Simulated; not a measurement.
# Ni2Al4O8, PBE: a self-consistent calculation at fixed positions

Program: an electronic-structure code (development build), plane waves with its own PAW datasets. The cell is a known structure type with other elements put in, then strained and with its atoms displaced. It was generated, and needn't be a real material.

## Input

Lengths are in Å, energies in eV and positions fractional. Keys for the starting density, mixing and convergence are left out.

```yaml
crystal:
  lattice:
    - [-0.038195, 4.042014, 4.127186]
    - [4.009845, -0.023071, 4.112062]
    - [4.093211, 4.110256, -0.106437]
  atoms:
    - { symbol: Ni, position: [0.115411, 0.133587, 0.128793] }
    - { symbol: Ni, position: [0.87733, 0.875369, 0.872595] }
    - { symbol: Al, position: [0.502844, 0.512107, 0.50424] }
    - { symbol: Al, position: [0.000924, 0.499421, 0.495233] }
    - { symbol: Al, position: [0.492247, 0.51882, 0.995769] }
    - { symbol: Al, position: [0.510443, 0.999687, 0.485474] }
    - { symbol: O, position: [0.259281, 0.257351, 0.273003] }
    - { symbol: O, position: [0.297958, 0.728362, 0.73483] }
    - { symbol: O, position: [0.252393, 0.266532, 0.705813] }
    - { symbol: O, position: [0.720468, 0.294989, 0.743061] }
    - { symbol: O, position: [0.705297, 0.251172, 0.266589] }
    - { symbol: O, position: [0.736613, 0.73893, 0.735372] }
    - { symbol: O, position: [0.273299, 0.703536, 0.250156] }
    - { symbol: O, position: [0.734062, 0.723535, 0.301712] }
kpoints:
  mp_grid: { grid: [4, 4, 4], shift: [0.5, 0.0, 0.0] }
magnetization:
  spin_polarized: false
scf:
  occupations: { method: fermi_dirac }
  lower_state_search: "off"
hamiltonian:
  pseudopotentials: { kind: paw }
  xc: pbe
basis:
  ecutwfc: 420
```

## Result

- Free energy: -18379.2151 eV per cell, -1312.8011 eV per atom (its zero depends on the PAW datasets)
- Energy extrapolated to zero smearing: -18378.9817 eV per cell
- Valence electrons: 96
- k-points at the start of the run: 32
- Spin: not polarised

Electrons near each atom are the smooth valence density's integral over a sphere (radii in Å: Ni 1.38, Al 1.40, O 0.95). The spheres may overlap, only waves up to 11 Å⁻¹ are summed, and the values aren't ionic charges.

| Atom | Electrons |
|---|---|
| Ni 1 | 17.69 |
| Ni 2 | 17.65 |
| Al 3 | 3.74 |
| Al 4 | 3.56 |
| Al 5 | 3.65 |
| Al 6 | 3.64 |
| O 7 | 5.81 |
| O 8 | 5.84 |
| O 9 | 5.77 |
| O 10 | 5.80 |
| O 11 | 5.79 |
| O 12 | 5.80 |
| O 13 | 5.81 |
| O 14 | 5.86 |

Long-wave Fourier components of the smooth valence density, as its integral over the cell times exp(-iG·r), in electrons:

| h k l | d, Å | Re | Im |
|---|---|---|---|
| 0 0 1 | 4.844 | 13.1 | -0.03 |
| 1 0 0 | 4.739 | 13.9 | 0.52 |
| 0 1 0 | 4.715 | 12.9 | -0.48 |
| 1 1 1 | 4.682 | -13.4 | 0.57 |
| 1 1 0 | 4.171 | 0.30 | -0.33 |
| 1 0 1 | 4.087 | 0.44 | -0.36 |
| 0 1 1 | 4.069 | -1.52 | -0.16 |
| 1 0 -1 | 2.956 | 27.9 | 0.49 |
| 0 1 -1 | 2.951 | 28.0 | 0.10 |
| 1 1 2 | 2.899 | -27.8 | -0.82 |
| 2 1 1 | 2.888 | -27.7 | -1.39 |
| 1 2 1 | 2.871 | -27.4 | -0.27 |
| 1 -1 0 | 2.868 | 27.8 | 2.10 |
| 1 1 -1 | 2.543 | 18.4 | 0.14 |

This state isn't known to be the ground state.
